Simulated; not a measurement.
# Ag2Sc2O4Br, PBE: a self-consistent calculation at fixed positions

Program: an electronic-structure code (development build), plane waves with its own PAW datasets. The cell is a crystal's, with a point defect. It was generated, and needn't be a real material.

## Input

Lengths are in Å, energies in eV and positions fractional. Keys for the starting density, mixing and convergence are left out.

```yaml
crystal:
  lattice:
    - [1.808971, 3.089909, 0.010463]
    - [-1.822204, 3.097549, 0.015434]
    - [-0.019046, 0.057284, 13.801599]
  atoms:
    - { symbol: Ag, position: [0.360634, 0.303685, 0.244625] }
    - { symbol: Ag, position: [0.697836, 0.674924, 0.757886] }
    - { symbol: Sc, position: [0.929095, 0.109939, 0.005979] }
    - { symbol: Sc, position: [0.885307, 0.056835, 0.508959] }
    - { symbol: O, position: [0.435686, 0.290679, 0.09127] }
    - { symbol: O, position: [0.660452, 0.64465, 0.590239] }
    - { symbol: O, position: [0.311341, 0.42104, 0.417923] }
    - { symbol: O, position: [0.69133, 0.674052, 0.923092] }
    - { symbol: Br, position: [0.697756, 0.499144, 0.339869] }
kpoints:
  mp_grid: { grid: [6, 6, 2], shift: [0.0, 0.5, 0.5] }
magnetization:
  spin_polarized: false
scf:
  occupations: { method: fermi_dirac }
  lower_state_search: "off"
hamiltonian:
  pseudopotentials: { kind: paw }
  xc: pbe
total_charge: -1
basis:
  ecutwfc: 420
```

## Result

- Free energy: -24496.8807 eV per cell, -2721.8756 eV per atom (its zero depends on the PAW datasets)
- Energy extrapolated to zero smearing: -24496.8453 eV per cell
- Valence electrons: 92
- k-points at the start of the run: 36
- Spin: not polarised

Electrons near each atom are the smooth valence density's integral over a sphere (radii in Å: Ag 1.40, Sc 1.40, O 0.95, Br 1.40). The spheres may overlap, only waves up to 11 Å⁻¹ are summed, and the values aren't ionic charges.

| Atom | Electrons |
|---|---|
| Ag 1 | 18.57 |
| Ag 2 | 17.91 |
| Sc 3 | 9.69 |
| Sc 4 | 9.54 |
| O 5 | 5.65 |
| O 6 | 5.57 |
| O 7 | 5.75 |
| O 8 | 5.58 |
| Br 9 | 7.03 |

Long-wave Fourier components of the smooth valence density, as its integral over the cell times exp(-iG·r), in electrons:

| h k l | d, Å | Re | Im |
|---|---|---|---|
| 0 0 1 | 13.801 | -1.96 | -5.65 |
| 0 0 2 | 6.901 | -7.24 | 3.28 |
| 0 0 3 | 4.600 | 1.28 | 0.02 |
| 0 0 4 | 3.450 | 28.5 | -4.81 |
| 0 1 0 | 3.138 | -12.5 | -6.03 |
| 1 0 0 | 3.126 | -12.9 | 14.5 |
| 1 1 0 | 3.094 | -8.28 | 1.08 |
| 0 1 1 | 3.064 | -27.7 | -1.81 |
| 0 1 -1 | 3.055 | 33.8 | -4.03 |
| 1 0 1 | 3.050 | -27.3 | 5.96 |
| 1 0 -1 | 3.047 | 26.2 | -5.87 |
| 1 1 1 | 3.024 | 23.6 | -6.60 |
| 1 1 -1 | 3.013 | -28.4 | 2.70 |
| 0 1 2 | 2.863 | 11.7 | -9.47 |

This state isn't known to be the ground state.
